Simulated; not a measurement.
# Rh2BaB2, r2SCAN +U: a self-consistent calculation at fixed positions

Program: an electronic-structure code (development build), plane waves with its own PAW datasets. The cell matches entry 7209430 of the Crystallography Open Database, at 1.002 times its volume per atom.

## Input

Lengths are in Å, energies in eV and positions fractional. Keys for the starting density, mixing and convergence are left out.

```yaml
crystal:
  lattice:
    - [-1.95915919, 1.95915919, 5.62976778]
    - [1.95915919, -1.95915919, 5.62976778]
    - [1.95915919, 1.95915919, -5.62976778]
  atoms:
    - { symbol: Rh, position: [0.75, 0.25, 0.5] }
    - { symbol: Rh, position: [0.25, 0.75, 0.5] }
    - { symbol: Ba, position: [0.0, 0.0, 0.0] }
    - { symbol: B, position: [0.319, 0.319, 0.0] }
    - { symbol: B, position: [0.681, 0.681, 0.0] }
kpoints:
  mp_grid: { grid: [5, 5, 6], shift: [0.5, 0.5, 0.0] }
magnetization:
  spin_polarized: true
scf:
  occupations: { method: gaussian, width: 0.1701 }
hamiltonian:
  pseudopotentials: { kind: paw }
  xc: r2scan
  hubbard:
    projectors: all-electron-ortho-atomic
    sites: [{ species: Rh, l: d, u_eff: 2.56 }]
basis:
  ecutwfc: 500
```

## Result

- Free energy: -19107.4301 eV per cell, -3821.4860 eV per atom (its zero depends on the PAW datasets)
- Energy extrapolated to zero smearing: -19107.4185 eV per cell
- Valence electrons: 50
- k-points at the start of the run: 48
- Spin: collinear, with every site's spin moment under 0.01 μB

Electrons near each atom are the smooth valence density's integral over a sphere (radii in Å: Rh 1.40, Ba 1.40, B 1.15). The spheres may overlap, only waves up to 11 Å⁻¹ are summed, and the values aren't ionic charges.

| Atom | Electrons |
|---|---|
| Rh 1 | 16.79 |
| Rh 2 | 16.79 |
| Ba 3 | 7.38 |
| B 4 | 2.95 |
| B 5 | 2.95 |

Long-wave Fourier components of the smooth valence density, as its integral over the cell times exp(-iG·r), in electrons:

| h k l | d, Å | Re | Im |
|---|---|---|---|
| 1 1 -1 | 5.630 | -25.7 | 0.00 |
| 0 1 0 | 3.701 | 3.22 | 0.00 |
| 0 1 -1 | 3.701 | 3.22 | 0.00 |
| 1 0 0 | 3.701 | 3.22 | 0.00 |
| 1 0 -1 | 3.701 | 3.22 | 0.00 |
| 2 2 -2 | 2.815 | 22.6 | 0.00 |
| 0 0 1 | 2.771 | -14.8 | 0.00 |
| 1 -1 0 | 2.771 | -14.8 | 0.00 |
| 1 2 -2 | 2.710 | 4.87 | 0.00 |
| 1 2 -1 | 2.710 | 4.87 | 0.00 |
| 2 1 -1 | 2.710 | 4.87 | 0.00 |
| 2 1 -2 | 2.710 | 4.87 | 0.00 |
| 0 2 -1 | 2.486 | 19.0 | 0.00 |
| 1 1 0 | 2.486 | 18.9 | 0.00 |

This state isn't known to be the ground state.
